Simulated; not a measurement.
# CdIn2Te4, PBE: a self-consistent calculation at fixed positions

Program: an electronic-structure code (development build), plane waves with its own PAW datasets. The cell matches entry 1537379 of the Crystallography Open Database, at 1.023 times its volume per atom.

## Input

Lengths are in Å, energies in eV and positions fractional. Keys for the starting density, mixing and convergence are left out.

```yaml
crystal:
  lattice:
    - [0.0, 6.25205, 0.0]
    - [6.25205, 0.0, 0.0]
    - [3.126025, 3.126025, -6.247515]
  atoms:
    - { symbol: Cd, position: [0.0, 0.0, 0.0] }
    - { symbol: In, position: [0.5, 0.5, 0.0] }
    - { symbol: In, position: [0.75, 0.25, 0.5] }
    - { symbol: Te, position: [0.37, 0.39, 0.74] }
    - { symbol: Te, position: [0.61, 0.11, 0.26] }
    - { symbol: Te, position: [0.89, 0.87, 0.74] }
    - { symbol: Te, position: [0.13, 0.63, 0.26] }
kpoints:
  mp_grid: { grid: [3, 3, 3], shift: [0.0, 0.0, 0.5] }
magnetization:
  spin_polarized: false
scf:
  occupations: { method: fermi_dirac }
  lower_state_search: "off"
hamiltonian:
  pseudopotentials: { kind: paw }
  xc: pbe
basis:
  ecutwfc: 420
```

## Result

- Free energy: -47372.2070 eV per cell, -6767.4581 eV per atom (its zero depends on the PAW datasets)
- Energy extrapolated to zero smearing: -47372.2069 eV per cell
- Valence electrons: 110
- k-points at the start of the run: 6
- Spin: not polarised

Electrons near each atom are the smooth valence density's integral over a sphere (radii in Å: Cd 1.40, In 1.40, Te 1.40). The spheres may overlap, only waves up to 11 Å⁻¹ are summed, and the values aren't ionic charges.

| Atom | Electrons |
|---|---|
| Cd 1 | 18.83 |
| In 2 | 11.53 |
| In 3 | 11.53 |
| Te 4 | 14.18 |
| Te 5 | 14.18 |
| Te 6 | 14.18 |
| Te 7 | 14.18 |

Long-wave Fourier components of the smooth valence density, as its integral over the cell times exp(-iG·r), in electrons:

| h k l | d, Å | Re | Im |
|---|---|---|---|
| 0 0 1 | 6.247 | 14.4 | 0.00 |
| 0 1 0 | 5.591 | 6.78 | -8.22 |
| 0 1 1 | 5.591 | 6.78 | 8.22 |
| 1 0 0 | 5.591 | 6.78 | 8.22 |
| 1 0 1 | 5.591 | 6.78 | -8.22 |
| 1 1 1 | 4.421 | 16.0 | 0.00 |
| 1 -1 0 | 4.421 | 16.0 | 0.00 |
| 1 1 0 | 3.609 | 32.4 | 43.2 |
| 1 1 2 | 3.609 | 32.4 | -43.2 |
| 1 -1 1 | 3.609 | 32.4 | 43.2 |
| 1 -1 -1 | 3.609 | 32.4 | -43.2 |
| 0 1 2 | 3.466 | 6.27 | -9.97 |
| 0 1 -1 | 3.466 | 6.27 | 9.97 |
| 1 0 2 | 3.466 | 6.27 | 9.97 |

This state isn't known to be the ground state.
